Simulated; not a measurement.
# Au3Pr3In3, a composed functional: a self-consistent calculation at fixed positions

Program: an electronic-structure code (development build), plane waves with its own PAW datasets. The cell is strained, with displaced atoms. It was generated, and needn't be a real material.

## Input

Lengths are in Å, energies in eV and positions fractional. Keys for the starting density, mixing and convergence are left out.

```yaml
crystal:
  lattice:
    - [7.540137, 0.010674, -0.010727]
    - [-3.760825, 6.505441, -0.013644]
    - [-0.005844, -0.011957, 4.094313]
  atoms:
    - { symbol: Au, position: [0.324669, 0.630872, 0.010892] }
    - { symbol: Au, position: [0.62579, 0.309166, 0.992188] }
    - { symbol: Au, position: [0.986248, 0.972762, 0.529191] }
    - { symbol: Pr, position: [0.575367, 0.000293, 0.517686] }
    - { symbol: Pr, position: [0.433941, 0.404545, 0.408235] }
    - { symbol: Pr, position: [0.019212, 0.588545, 0.541998] }
    - { symbol: In, position: [0.255934, 0.002678, 0.006247] }
    - { symbol: In, position: [0.785297, 0.733027, 0.015343] }
    - { symbol: In, position: [0.983919, 0.247703, 0.968229] }
kpoints:
  mp_grid: { grid: [3, 3, 5], shift: [0.5, 0.0, 0.5] }
magnetization:
  spin_polarized: false
scf:
  occupations: { method: fermi_dirac }
  lower_state_search: standard
hamiltonian:
  pseudopotentials: { kind: paw }
  xc: { exchange: r2scan, correlation: pbesol }
basis:
  ecutwfc: 500
```

## Result

- Free energy: -77272.0723 eV per cell, -8585.7858 eV per atom (its zero depends on the PAW datasets)
- Energy extrapolated to zero smearing: -77271.5857 eV per cell
- Valence electrons: 135
- k-points at the start of the run: 23
- Spin: not polarised

Electrons near each atom are the smooth valence density's integral over a sphere (radii in Å: Au 1.40, Pr 1.40, In 1.40). The spheres may overlap, only waves up to 11 Å⁻¹ are summed, and the values aren't ionic charges.

| Atom | Electrons |
|---|---|
| Au 1 | 18.07 |
| Au 2 | 18.24 |
| Au 3 | 18.10 |
| Pr 4 | 10.47 |
| Pr 5 | 10.63 |
| Pr 6 | 10.51 |
| In 7 | 11.74 |
| In 8 | 11.72 |
| In 9 | 11.63 |

Long-wave Fourier components of the smooth valence density, as its integral over the cell times exp(-iG·r), in electrons:

| h k l | d, Å | Re | Im |
|---|---|---|---|
| 1 0 0 | 6.533 | 2.09 | -1.47 |
| 1 -1 0 | 6.517 | 5.10 | -6.34 |
| 0 1 0 | 6.511 | 2.18 | -1.14 |
| 0 0 1 | 4.094 | 20.7 | 1.57 |
| 2 -1 0 | 3.770 | 24.8 | 10.6 |
| 1 1 0 | 3.766 | 22.7 | 10.2 |
| 1 -2 0 | 3.757 | 19.5 | -12.7 |
| 1 0 -1 | 3.478 | -10.9 | -11.3 |
| 0 1 -1 | 3.475 | -15.7 | -9.92 |
| 1 -1 1 | 3.468 | -10.3 | -5.13 |
| 1 -1 -1 | 3.466 | -8.46 | 3.64 |
| 1 0 1 | 3.461 | -16.4 | 5.43 |
| 0 1 1 | 3.457 | -15.0 | -0.26 |
| 2 0 0 | 3.267 | 11.3 | 3.55 |

This state isn't known to be the ground state.
